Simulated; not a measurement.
# CoO3Ca2, a composed functional: a self-consistent calculation at fixed positions

Program: an electronic-structure code (development build), plane waves with its own PAW datasets. The cell is strained, with displaced atoms. It was generated, and needn't be a real material.

## Input

Lengths are in Å, energies in eV and positions fractional. Keys for the starting density, mixing and convergence are left out.

```yaml
crystal:
  lattice:
    - [2.492531, 2.348307, -0.004456]
    - [2.492928, -2.348728, 0.002239]
    - [1.588432, 0.015634, -11.070876]
  atoms:
    - { symbol: Co, position: [0.72309, 0.694607, 0.498606], spin: 3.0 }
    - { symbol: O, position: [0.178257, 0.172458, 0.507249] }
    - { symbol: O, position: [0.86285, 0.850887, 0.317841] }
    - { symbol: Ca, position: [0.296177, 0.279173, 0.261409] }
    - { symbol: Ca, position: [0.162723, 0.158004, 0.721221] }
    - { symbol: O, position: [0.715745, 0.731787, 0.649604] }
kpoints:
  mp_grid: { grid: [3, 3, 1], shift: [0, 0, 0] }
magnetization:
  spin_polarized: true
scf:
  occupations: { method: methfessel_paxton, width: 0.0265 }
hamiltonian:
  pseudopotentials: { kind: paw }
  xc: { exchange: pbe, correlation: pbe, exx: { coeff: 0.114 } }
basis:
  ecutwfc: 420
```

## Result

The hybrid ran on the mesh above. Its free energy and density were then corrected to a 5×5×2 mesh, by adding the change that a PBE run showed between the two meshes.

- Free energy: -10463.8326 eV per cell, -1743.9721 eV per atom (its zero depends on the PAW datasets)
- Valence electrons: 55
- k-points at the start of the run: 5
- Spin: collinear
- Total spin moment of the cell: about 3.5 μB

Electrons near each atom are the smooth valence density's integral over a sphere (radii in Å: Co 1.39, O 0.95, Ca 1.40). The spheres may overlap, only waves up to 11 Å⁻¹ are summed, and the values aren't ionic charges. The spin moments are the program's own, from other spheres that don't overlap.

| Atom | Electrons | Spin moment, μB |
|---|---|---|
| Co 1 | 16.64 | 2.53 |
| O 2 | 5.52 | 0.36 |
| O 3 | 5.65 | 0.06 |
| Ca 4 | 8.52 | 0.00 |
| Ca 5 | 8.44 | -0.01 |
| O 6 | 5.74 | 0.18 |

Long-wave Fourier components of the smooth valence density, as its integral over the cell times exp(-iG·r), in electrons:

| h k l | d, Å | Re | Im |
|---|---|---|---|
| 0 0 1 | 11.070 | -30.8 | -0.64 |
| 0 0 2 | 5.535 | 0.08 | -2.99 |
| 0 0 3 | 3.690 | -3.75 | 4.38 |
| 0 1 0 | 3.403 | 2.46 | 5.58 |
| 1 0 0 | 3.401 | 3.57 | 5.84 |
| 1 0 1 | 3.347 | -1.95 | -10.1 |
| 0 1 1 | 3.345 | -0.22 | -9.57 |
| 0 1 -1 | 3.168 | 1.72 | -12.0 |
| 1 0 -1 | 3.163 | -0.20 | -12.2 |
| 1 0 2 | 3.037 | -2.81 | 16.0 |
| 0 1 2 | 3.032 | -5.52 | 14.7 |
| 0 1 -2 | 2.782 | -5.48 | 12.1 |
| 1 0 -2 | 2.776 | -2.94 | 12.0 |
| 0 0 4 | 2.768 | 21.2 | -0.09 |

This state isn't known to be the ground state.
